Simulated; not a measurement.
# N2Ru2Br2, a composed functional: a self-consistent calculation at fixed positions

Program: an electronic-structure code (development build), plane waves with its own PAW datasets. The cell is a known structure type with other elements put in, at an estimated volume. It was generated, and needn't be a real material.

## Input

Lengths are in Å, energies in eV and positions fractional. Keys for the starting density, mixing and convergence are left out.

```yaml
crystal:
  lattice:
    - [3.681757, 0.0, 0.0]
    - [0.0, 3.28378, 0.0]
    - [0.0, 0.0, 8.365931]
  atoms:
    - { symbol: "N", position: [0.0, 0.0, 0.97] }
    - { symbol: "N", position: [0.5, 0.5, 0.03] }
    - { symbol: Ru, position: [0.0, 0.5, 0.08], spin: 2.0 }
    - { symbol: Ru, position: [0.5, 0.0, 0.92], spin: 2.0 }
    - { symbol: Br, position: [0.0, 0.0, 0.315] }
    - { symbol: Br, position: [0.5, 0.5, 0.685] }
kpoints:
  mp_grid: { grid: [3, 3, 1], shift: [0, 0, 0] }
magnetization:
  spin_polarized: true
scf:
  occupations: { method: gaussian, width: 0.0675 }
  lower_state_search: full
hamiltonian:
  pseudopotentials: { kind: paw }
  xc: { preset: r2scan0, exx: 0.054 }
basis:
  ecutwfc: 500
```

## Result

- Free energy: -18132.6916 eV per cell, -3022.1153 eV per atom (its zero depends on the PAW datasets)
- Energy extrapolated to zero smearing: -18132.6913 eV per cell
- Valence electrons: 56
- Spin: collinear
- Total spin moment of the cell: about 0.4 μB

Electrons near each atom are the smooth valence density's integral over a sphere (radii in Å: N 1.02, Ru 1.40, Br 1.40). The spheres may overlap, only waves up to 11 Å⁻¹ are summed, and the values aren't ionic charges. The spin moments are the program's own, from other spheres that don't overlap.

| Atom | Electrons | Spin moment, μB |
|---|---|---|
| N 1 | 5.41 | 0.05 |
| N 2 | 5.41 | 0.05 |
| Ru 3 | 16.37 | 0.08 |
| Ru 4 | 16.37 | 0.08 |
| Br 5 | 6.16 | 0.03 |
| Br 6 | 6.16 | 0.03 |

Long-wave Fourier components of the smooth valence density, as its integral over the cell times exp(-iG·r), in electrons:

| h k l | d, Å | Re | Im |
|---|---|---|---|
| 0 0 1 | 8.366 | 30.2 | 0.00 |
| 0 0 2 | 4.183 | 14.3 | 0.00 |
| 1 0 1 | 3.370 | 0.00 | -15.0 |
| 1 0 -1 | 3.370 | 0.00 | 15.0 |
| 0 1 1 | 3.057 | 0.00 | 5.24 |
| 0 1 -1 | 3.057 | 0.00 | -5.24 |
| 0 0 3 | 2.789 | 11.3 | 0.00 |
| 1 0 2 | 2.764 | 0.00 | -9.19 |
| 1 0 -2 | 2.764 | 0.00 | 9.19 |
| 0 1 2 | 2.583 | 0.00 | 19.2 |
| 0 1 -2 | 2.583 | 0.00 | -19.2 |
| 1 1 0 | 2.451 | -6.52 | 0.00 |
| 1 -1 0 | 2.451 | -6.52 | 0.00 |
| 1 1 1 | 2.352 | -8.96 | 0.00 |

This state isn't known to be the ground state.
